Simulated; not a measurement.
# Se2Li4CaAl2Si2, PBE: a self-consistent calculation at fixed positions

Program: an electronic-structure code (development build), plane waves with its own PAW datasets. The cell is a stack of two films. It was generated, and needn't be a real material.

## Input

Lengths are in Å, energies in eV and positions fractional. Keys for the starting density, mixing and convergence are left out.

```yaml
crystal:
  lattice:
    - [4.103347, 0.001369, -0.013872]
    - [2.052857, 3.537307, -0.030233]
    - [-0.048798, -0.094629, 14.406076]
  atoms:
    - { symbol: Se, position: [0.819467, 0.860927, 0.118931] }
    - { symbol: Se, position: [0.106354, 0.200977, 0.358795] }
    - { symbol: Li, position: [0.122184, 0.217366, 0.188042] }
    - { symbol: Li, position: [0.465327, 0.530061, 0.417938] }
    - { symbol: Li, position: [0.503138, 0.526496, 0.062181] }
    - { symbol: Li, position: [0.767765, 0.87893, 0.312865] }
    - { symbol: Ca, position: [0.986437, 0.904281, 0.579999] }
    - { symbol: Al, position: [0.312121, 0.289788, 0.870067] }
    - { symbol: Al, position: [0.691218, 0.56397, 0.751018] }
    - { symbol: Si, position: [0.357903, 0.24353, 0.698632] }
    - { symbol: Si, position: [0.655143, 0.567887, 0.928979] }
kpoints:
  mp_grid: { grid: [5, 5, 2], shift: [0.0, 0.0, 0.5] }
magnetization:
  spin_polarized: false
scf:
  occupations: { method: fermi_dirac, width: 0.0897 }
  lower_state_search: "off"
hamiltonian:
  pseudopotentials: { kind: paw }
  xc: pbe
basis:
  ecutwfc: 420
```

## Result

- Free energy: -15925.8620 eV per cell, -1447.8056 eV per atom (its zero depends on the PAW datasets)
- Energy extrapolated to zero smearing: -15925.8158 eV per cell
- Valence electrons: 68
- k-points at the start of the run: 25
- Spin: not polarised

Electrons near each atom are the smooth valence density's integral over a sphere (radii in Å: Se 1.40, Li 1.40, Ca 1.40, Al 1.40, Si 1.40). The spheres may overlap, only waves up to 11 Å⁻¹ are summed, and the values aren't ionic charges.

| Atom | Electrons |
|---|---|
| Se 1 | 15.09 |
| Se 2 | 15.16 |
| Li 3 | 2.90 |
| Li 4 | 2.85 |
| Li 5 | 3.22 |
| Li 6 | 2.95 |
| Ca 7 | 8.48 |
| Al 8 | 2.24 |
| Al 9 | 2.25 |
| Si 10 | 3.56 |
| Si 11 | 3.41 |

Long-wave Fourier components of the smooth valence density, as its integral over the cell times exp(-iG·r), in electrons:

| h k l | d, Å | Re | Im |
|---|---|---|---|
| 0 0 1 | 14.405 | -2.46 | -16.0 |
| 0 0 2 | 7.202 | -0.72 | -4.49 |
| 0 0 3 | 4.802 | 5.49 | -11.6 |
| 0 0 4 | 3.601 | -27.0 | -9.49 |
| 1 1 0 | 3.550 | -4.56 | 2.23 |
| 1 0 0 | 3.548 | 15.9 | 4.30 |
| 0 1 0 | 3.536 | 12.1 | -0.10 |
| 1 1 -1 | 3.457 | -1.64 | 0.72 |
| 1 0 1 | 3.446 | -5.89 | 2.92 |
| 0 1 -1 | 3.445 | -0.17 | 17.1 |
| 1 0 -1 | 3.445 | -10.1 | 21.6 |
| 1 1 1 | 3.437 | -7.97 | 16.3 |
| 0 1 1 | 3.424 | -6.14 | 3.08 |
| 1 1 -2 | 3.200 | -14.7 | 6.32 |

This state isn't known to be the ground state.
